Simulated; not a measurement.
# Ag2Hg2As2S6, r2SCAN: a self-consistent calculation at fixed positions

Program: an electronic-structure code (development build), plane waves with its own PAW datasets. The cell is strained, with displaced atoms. It was generated, and needn't be a real material.

## Input

Lengths are in Å, energies in eV and positions fractional. Keys for the starting density, mixing and convergence are left out.

```yaml
crystal:
  lattice:
    - [-7.596482, 0.152702, -0.053965]
    - [-1.254961, -5.55095, 2.993022]
    - [-1.477833, 5.615654, 3.009777]
  atoms:
    - { symbol: Ag, position: [0.751323, 0.968642, 0.999542] }
    - { symbol: Ag, position: [0.259434, 0.035261, 0.967922] }
    - { symbol: Hg, position: [0.198284, 0.706614, 0.354906] }
    - { symbol: Hg, position: [0.717913, 0.343898, 0.697794] }
    - { symbol: As, position: [0.708123, 0.68161, 0.378246] }
    - { symbol: As, position: [0.216422, 0.375012, 0.688481] }
    - { symbol: S, position: [0.575321, 0.429441, 0.445583] }
    - { symbol: S, position: [0.072344, 0.423725, 0.42509] }
    - { symbol: S, position: [0.000816, 0.183832, 0.75522] }
    - { symbol: S, position: [0.53984, 0.756065, 0.173882] }
    - { symbol: S, position: [0.573385, 0.039594, 0.779207] }
    - { symbol: S, position: [0.06142, 0.763573, 0.005173] }
kpoints:
  mp_grid: { grid: [3, 4, 4], shift: [0.5, 0.0, 0.0] }
magnetization:
  spin_polarized: false
scf:
  occupations: { method: fermi_dirac }
  lower_state_search: "off"
hamiltonian:
  pseudopotentials: { kind: paw }
  xc: r2scan
basis:
  ecutwfc: 500
```

## Result

- Free energy: -58029.2365 eV per cell, -4835.7697 eV per atom (its zero depends on the PAW datasets)
- Energy extrapolated to zero smearing: -58029.2364 eV per cell
- Valence electrons: 144
- k-points at the start of the run: 26
- Spin: not polarised

Electrons near each atom are the smooth valence density's integral over a sphere (radii in Å: Ag 1.40, Hg 1.40, As 1.40, S 1.32). The spheres may overlap, only waves up to 11 Å⁻¹ are summed, and the values aren't ionic charges.

| Atom | Electrons |
|---|---|
| Ag 1 | 18.11 |
| Ag 2 | 18.04 |
| Hg 3 | 18.56 |
| Hg 4 | 18.69 |
| As 5 | 14.24 |
| As 6 | 14.15 |
| S 7 | 5.44 |
| S 8 | 5.37 |
| S 9 | 5.40 |
| S 10 | 5.38 |
| S 11 | 5.51 |
| S 12 | 5.45 |

Long-wave Fourier components of the smooth valence density, as the integral over the cell of the density times exp(-iG·r), in electrons:

| h k l | d, Å | Re | Im |
|---|---|---|---|
| 1 0 0 | 6.933 | 0.95 | 2.13 |
| 0 1 -1 | 5.580 | 2.64 | -3.27 |
| 0 0 1 | 5.307 | 1.97 | 10.2 |
| 0 1 0 | 5.292 | 2.46 | 4.19 |
| 1 0 1 | 5.280 | -5.97 | 0.61 |
| 1 1 0 | 5.137 | 0.38 | 0.47 |
| 1 -1 1 | 4.423 | 7.56 | -2.12 |
| 1 1 -1 | 4.274 | -10.4 | 2.78 |
| 1 -1 0 | 3.648 | -4.40 | 0.21 |
| 1 0 -1 | 3.610 | 4.55 | -0.72 |
| 2 0 1 | 3.584 | -8.00 | 7.99 |
| 2 1 0 | 3.499 | 0.51 | 13.1 |
| 2 0 0 | 3.466 | -56.4 | -33.2 |
| 1 1 1 | 3.296 | -5.71 | 1.73 |

This state isn't known to be the ground state.
